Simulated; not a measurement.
# Nb4S4C2, r2SCAN: a self-consistent calculation at fixed positions

Program: an electronic-structure code (development build), plane waves with its own PAW datasets. The cell is strained, with displaced atoms. It was generated, and needn't be a real material.

## Input

Lengths are in Å, energies in eV and positions fractional. Keys for the starting density, mixing and convergence are left out.

```yaml
crystal:
  lattice:
    - [4.762153, 2.681387, -0.106469]
    - [-1.66182, 2.810314, -0.013394]
    - [3.090312, -0.17515, 8.653671]
  atoms:
    - { symbol: Nb, position: [0.091782, 0.550846, 0.154933] }
    - { symbol: Nb, position: [0.593479, 0.029034, 0.141426] }
    - { symbol: Nb, position: [0.405526, 0.918016, 0.844889] }
    - { symbol: Nb, position: [0.895679, 0.455335, 0.870689] }
    - { symbol: S, position: [0.340207, 0.382154, 0.663017] }
    - { symbol: S, position: [0.849117, 0.854238, 0.652459] }
    - { symbol: S, position: [0.165547, 0.14016, 0.325133] }
    - { symbol: S, position: [0.697726, 0.615101, 0.324533] }
    - { symbol: C, position: [0.010042, 0.016781, 0.012333] }
    - { symbol: C, position: [0.482195, 0.494169, 0.999288] }
kpoints:
  mp_grid: { grid: [4, 6, 2], shift: [0.5, 0.5, 0.0] }
magnetization:
  spin_polarized: false
scf:
  occupations: { method: gaussian, width: 0.0146 }
  lower_state_search: "off"
hamiltonian:
  pseudopotentials: { kind: paw }
  xc: r2scan
basis:
  ecutwfc: 500
```

## Result

- Free energy: -22389.5048 eV per cell, -2238.9505 eV per atom (its zero depends on the PAW datasets)
- Energy extrapolated to zero smearing: -22389.5046 eV per cell
- Valence electrons: 84
- k-points at the start of the run: 24
- Spin: not polarised

Electrons near each atom are the smooth valence density's integral over a sphere (radii in Å: Nb 1.40, S 1.32, C 1.06). The spheres may overlap, only waves up to 11 Å⁻¹ are summed, and the values aren't ionic charges.

| Atom | Electrons |
|---|---|
| Nb 1 | 11.89 |
| Nb 2 | 11.59 |
| Nb 3 | 11.57 |
| Nb 4 | 11.46 |
| S 5 | 5.49 |
| S 6 | 5.30 |
| S 7 | 5.61 |
| S 8 | 5.58 |
| C 9 | 4.01 |
| C 10 | 3.99 |

Long-wave Fourier components of the smooth valence density, as the integral over the cell of the density times exp(-iG·r), in electrons:

| h k l | d, Å | Re | Im |
|---|---|---|---|
| 0 0 1 | 8.695 | 25.5 | -1.46 |
| 1 0 0 | 5.268 | 0.77 | 0.28 |
| 1 0 1 | 5.154 | 0.21 | -1.88 |
| 0 0 2 | 4.348 | -10.9 | -1.20 |
| 1 0 -1 | 4.053 | -0.74 | 2.78 |
| 1 0 2 | 3.901 | 0.18 | 2.20 |
| 0 1 -1 | 3.213 | 0.74 | 0.56 |
| 0 1 0 | 3.203 | -1.16 | 2.20 |
| 1 0 -2 | 2.986 | 1.14 | 1.35 |
| 0 0 3 | 2.898 | -8.98 | 2.31 |
| 1 0 3 | 2.884 | -0.13 | 3.77 |
| 0 1 -2 | 2.855 | -0.39 | 0.23 |
| 0 1 1 | 2.834 | -1.38 | 0.52 |
| 1 -1 1 | 2.829 | -11.3 | 1.09 |

This state isn't known to be the ground state.
